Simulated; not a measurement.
# Zn8Th2, PBE: a self-consistent calculation at fixed positions

Program: an electronic-structure code (development build), plane waves with its own PAW datasets. The cell is strained, with displaced atoms. It was generated, and needn't be a real material.

## Input

Lengths are in Å, energies in eV and positions fractional. Keys for the starting density, mixing and convergence are left out.

```yaml
crystal:
  lattice:
    - [-2.17907, 6.608736, 5.278994]
    - [4.405291, -0.003843, 0.024204]
    - [2.171385, 2.119734, -5.179233]
  atoms:
    - { symbol: Zn, position: [0.37548, 0.243353, 0.879681] }
    - { symbol: Zn, position: [0.87598, 0.248616, 0.364746] }
    - { symbol: Zn, position: [0.128346, 0.753526, 0.626945] }
    - { symbol: Zn, position: [0.631121, 0.751602, 0.143257] }
    - { symbol: Zn, position: [0.194451, 0.381996, 0.436449] }
    - { symbol: Zn, position: [0.69247, 0.361739, 0.928369] }
    - { symbol: Zn, position: [0.301524, 0.621283, 0.074495] }
    - { symbol: Zn, position: [0.812263, 0.624315, 0.559272] }
    - { symbol: Th, position: [0.998649, 0.980243, 0.005077] }
    - { symbol: Th, position: [0.506649, 0.983957, 0.497026] }
kpoints:
  mp_grid: { grid: [3, 5, 4], shift: [0.0, 0.0, 0.0] }
magnetization:
  spin_polarized: false
scf:
  occupations: { method: fermi_dirac }
  lower_state_search: "off"
hamiltonian:
  pseudopotentials: { kind: paw }
  xc: pbe
basis:
  ecutwfc: 420
```

## Result

- Free energy: -53022.1746 eV per cell, -5302.2175 eV per atom (its zero depends on the PAW datasets)
- Energy extrapolated to zero smearing: -53022.0725 eV per cell
- Valence electrons: 120
- k-points at the start of the run: 31
- Spin: not polarised

Electrons near each atom are the smooth valence density's integral over a sphere (radii in Å: Zn 1.40, Th 1.40). The spheres may overlap, only waves up to 11 Å⁻¹ are summed, and the values aren't ionic charges.

| Atom | Electrons |
|---|---|
| Zn 1 | 11.30 |
| Zn 2 | 11.34 |
| Zn 3 | 11.32 |
| Zn 4 | 11.32 |
| Zn 5 | 11.41 |
| Zn 6 | 11.39 |
| Zn 7 | 11.40 |
| Zn 8 | 11.43 |
| Th 9 | 8.39 |
| Th 10 | 8.38 |

Long-wave Fourier components of the smooth valence density, as the integral over the cell of the density times exp(-iG·r), in electrons:

| h k l | d, Å | Re | Im |
|---|---|---|---|
| 1 0 0 | 8.117 | 0.76 | 0.30 |
| 0 0 1 | 5.378 | -0.73 | -2.26 |
| 1 0 -1 | 5.215 | -23.3 | -0.35 |
| 0 1 0 | 4.074 | -14.5 | 0.98 |
| 2 0 0 | 4.059 | -18.2 | -0.34 |
| 1 -1 -1 | 4.042 | -19.1 | -0.92 |
| 1 0 1 | 3.993 | -13.2 | -0.41 |
| 1 -1 0 | 3.867 | -1.41 | 0.04 |
| 0 1 1 | 3.847 | 2.47 | -1.54 |
| 2 0 -1 | 3.798 | -0.88 | 0.16 |
| 1 1 0 | 3.451 | -0.12 | 2.03 |
| 2 -1 -1 | 3.426 | -1.58 | 0.34 |
| 2 -1 0 | 3.103 | 7.53 | -0.46 |
| 1 1 1 | 3.097 | 7.74 | 2.54 |

This state isn't known to be the ground state.
